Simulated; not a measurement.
# CoN, PBE +U: a self-consistent calculation at fixed positions

Program: an electronic-structure code (development build), plane waves with its own PAW datasets. The cell is a known structure type with other elements put in, at an estimated volume. It was generated, and needn't be a real material.

## Input

Lengths are in Å, energies in eV and positions fractional. Keys for the starting density, mixing and convergence are left out.

```yaml
crystal:
  lattice:
    - [0.0, 2.0867083, 2.0867083]
    - [2.0867083, 0.0, 2.0867083]
    - [2.0867083, 2.0867083, 0.0]
  atoms:
    - { symbol: Co, position: [0.0, 0.0, 0.0], spin: 4.0 }
    - { symbol: "N", position: [0.5, 0.5, 0.5] }
kpoints:
  mp_grid: { grid: [7, 7, 7], shift: [0.0, 0.0, 0.0] }
magnetization:
  spin_polarized: true
scf:
  occupations: { method: gaussian, width: 0.0327 }
hamiltonian:
  pseudopotentials: { kind: paw }
  xc: pbe
  hubbard:
    projectors: all-electron-ortho-atomic
    sites: [{ species: Co, l: d, u_eff: 3.0 }]
basis:
  ecutwfc: 420
```

## Result

- Free energy: -5507.2676 eV per cell, -2753.6338 eV per atom (its zero depends on the PAW datasets)
- Energy extrapolated to zero smearing: -5507.2675 eV per cell
- Valence electrons: 22
- k-points at the start of the run: 172 (the crystal's symmetry wasn't imposed)
- Spin: collinear
- Total spin moment of the cell: about 2.0 μB

Electrons near each atom are the smooth valence density's integral over a sphere (radii in Å: Co 1.39, N 1.02). The spheres may overlap, only waves up to 11 Å⁻¹ are summed, and the values aren't ionic charges. The spin moments are the program's own, from other spheres that don't overlap.

| Atom | Electrons | Spin moment, μB |
|---|---|---|
| Co 1 | 16.92 | 2.05 |
| N 2 | 4.85 | -0.16 |

Eigenvalues of the Hubbard occupation matrices (spin up; spin down):

- Co 1 3d: 0.88 0.88 0.99 0.99 1.00; 0.10 0.27 0.27 0.98 0.98

Long-wave Fourier components of the smooth valence density, as its integral over the cell times exp(-iG·r), in electrons:

| h k l | d, Å | Re | Im |
|---|---|---|---|
| 0 0 1 | 2.409 | 8.26 | 0.00 |
| 0 1 0 | 2.409 | 8.32 | 0.00 |
| 1 0 0 | 2.409 | 8.26 | 0.00 |
| 1 1 1 | 2.409 | 8.26 | 0.00 |
| 0 1 1 | 2.087 | 12.1 | 0.00 |
| 1 0 1 | 2.087 | 12.1 | 0.00 |
| 1 1 0 | 2.087 | 12.1 | 0.00 |
| 0 1 -1 | 1.476 | 8.01 | 0.00 |
| 1 0 -1 | 1.476 | 7.84 | 0.00 |
| 1 1 2 | 1.476 | 7.84 | 0.00 |
| 1 2 1 | 1.476 | 8.01 | 0.00 |
| 1 -1 0 | 1.476 | 8.01 | 0.00 |
| 2 1 1 | 1.476 | 7.84 | 0.00 |
| 0 1 2 | 1.258 | 4.87 | 0.00 |

This state isn't known to be the ground state.
